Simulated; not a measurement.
# Au5Br2, PBE: a self-consistent calculation at fixed positions

Program: an electronic-structure code (development build), plane waves with its own PAW datasets. The cell is a crystal's, with a point defect. It was generated, and needn't be a real material.

## Input

Lengths are in Å, energies in eV and positions fractional. Keys for the starting density, mixing and convergence are left out.

```yaml
crystal:
  lattice:
    - [8.765467, -0.257977, -0.041726]
    - [-0.128988, 4.650179, 0.011998]
    - [-0.020863, 0.011998, 4.366231]
  atoms:
    - { symbol: Au, position: [0.991652, 0.621886, 0.43828] }
    - { symbol: Au, position: [0.525455, 0.50939, 0.45417] }
    - { symbol: Au, position: [0.241049, 0.031552, 0.545805] }
    - { symbol: Au, position: [0.779543, 0.989018, 0.540182] }
    - { symbol: Au, position: [0.786238, 0.461567, 0.922101] }
    - { symbol: Br, position: [0.98877, 0.952297, 0.085895] }
    - { symbol: Br, position: [0.509448, 0.9537, 0.049391] }
kpoints:
  mp_grid: { grid: [2, 4, 4], shift: [0.0, 0.5, 0.5] }
magnetization:
  spin_polarized: false
scf:
  occupations: { method: fermi_dirac, width: 0.0948 }
  lower_state_search: "off"
hamiltonian:
  pseudopotentials: { kind: paw }
  xc: pbe
basis:
  ecutwfc: 420
```

## Result

- Free energy: -71308.2173 eV per cell, -10186.8882 eV per atom (its zero depends on the PAW datasets)
- Energy extrapolated to zero smearing: -71308.1748 eV per cell
- Valence electrons: 109
- k-points at the start of the run: 16
- Spin: not polarised

Electrons near each atom are the smooth valence density's integral over a sphere (radii in Å: Au 1.40, Br 1.40). The spheres may overlap, only waves up to 11 Å⁻¹ are summed, and the values aren't ionic charges.

| Atom | Electrons |
|---|---|
| Au 1 | 18.02 |
| Au 2 | 17.57 |
| Au 3 | 17.57 |
| Au 4 | 17.74 |
| Au 5 | 17.70 |
| Br 6 | 6.40 |
| Br 7 | 5.91 |

Long-wave Fourier components of the smooth valence density, as its integral over the cell times exp(-iG·r), in electrons:

| h k l | d, Å | Re | Im |
|---|---|---|---|
| 1 0 0 | 8.755 | 8.44 | 21.7 |
| 0 1 0 | 4.644 | -1.76 | 8.62 |
| 2 0 0 | 4.377 | -4.26 | 7.27 |
| 0 0 1 | 4.366 | -35.5 | 1.47 |
| 1 -1 0 | 4.203 | 5.44 | -24.7 |
| 1 1 0 | 4.009 | 2.84 | -7.54 |
| 1 0 -1 | 3.922 | 4.29 | 9.61 |
| 1 0 1 | 3.893 | -5.41 | 9.97 |
| 2 -1 0 | 3.280 | -27.8 | -14.8 |
| 0 1 1 | 3.189 | -2.71 | -2.78 |
| 0 1 -1 | 3.173 | -14.7 | -13.3 |
| 2 0 -1 | 3.106 | -0.14 | 25.8 |
| 2 1 0 | 3.098 | -26.8 | 15.6 |
| 2 0 1 | 3.077 | -7.54 | -17.1 |

This state isn't known to be the ground state.
